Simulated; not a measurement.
# B4Pb4, PBE: a self-consistent calculation at fixed positions

Program: an electronic-structure code (development build), plane waves with its own PAW datasets. The cell is a known structure type with other elements put in, then strained and with its atoms displaced. It was generated, and needn't be a real material.

## Input

Lengths are in Å, energies in eV and positions fractional. Keys for the starting density, mixing and convergence are left out.

```yaml
crystal:
  lattice:
    - [7.038824, 0.033301, -0.073508]
    - [0.017831, 3.775746, 0.003785]
    - [-0.054801, 0.005269, 5.024535]
  atoms:
    - { symbol: B, position: [0.020666, 0.212306, 0.633772] }
    - { symbol: B, position: [0.466224, 0.781665, 0.072089] }
    - { symbol: B, position: [0.491957, 0.256948, 0.87287] }
    - { symbol: B, position: [0.96515, 0.743611, 0.400786] }
    - { symbol: Pb, position: [0.134987, 0.223513, 0.16695] }
    - { symbol: Pb, position: [0.3008, 0.6536, 0.549661] }
    - { symbol: Pb, position: [0.719791, 0.272474, 0.423177] }
    - { symbol: Pb, position: [0.776099, 0.70121, 0.856579] }
kpoints:
  mp_grid: { grid: [3, 5, 4], shift: [0.0, 0.0, 0.0] }
magnetization:
  spin_polarized: false
scf:
  occupations: { method: fermi_dirac }
  lower_state_search: "off"
hamiltonian:
  pseudopotentials: { kind: paw }
  xc: pbe
basis:
  ecutwfc: 420
```

## Result

- Free energy: -48236.8474 eV per cell, -6029.6059 eV per atom (its zero depends on the PAW datasets)
- Energy extrapolated to zero smearing: -48236.7956 eV per cell
- Valence electrons: 68
- k-points at the start of the run: 31
- Spin: not polarised

Electrons near each atom are the smooth valence density's integral over a sphere (radii in Å: B 1.15, Pb 1.40). The spheres may overlap, only waves up to 11 Å⁻¹ are summed, and the values aren't ionic charges.

| Atom | Electrons |
|---|---|
| B 1 | 2.57 |
| B 2 | 2.41 |
| B 3 | 2.42 |
| B 4 | 2.63 |
| Pb 5 | 12.19 |
| Pb 6 | 12.17 |
| Pb 7 | 12.26 |
| Pb 8 | 12.19 |

Long-wave Fourier components of the smooth valence density, as its integral over the cell times exp(-iG·r), in electrons:

| h k l | d, Å | Re | Im |
|---|---|---|---|
| 1 0 0 | 7.037 | 3.91 | 2.83 |
| 0 0 1 | 5.024 | -7.53 | -1.62 |
| 1 0 -1 | 4.131 | 9.02 | 6.65 |
| 1 0 1 | 4.048 | -3.34 | -2.55 |
| 0 1 0 | 3.776 | -7.11 | -1.84 |
| 2 0 0 | 3.519 | -17.9 | -2.71 |
| 1 1 0 | 3.340 | 2.56 | -4.86 |
| 1 -1 0 | 3.314 | 1.95 | 4.26 |
| 0 1 1 | 3.021 | -9.76 | -2.07 |
| 0 1 -1 | 3.015 | 18.3 | 5.04 |
| 2 0 -1 | 2.911 | 16.9 | -0.92 |
| 2 0 1 | 2.853 | -2.98 | -6.02 |
| 1 1 -1 | 2.792 | -14.6 | -3.32 |
| 1 -1 -1 | 2.782 | 13.0 | -4.95 |

This state isn't known to be the ground state.
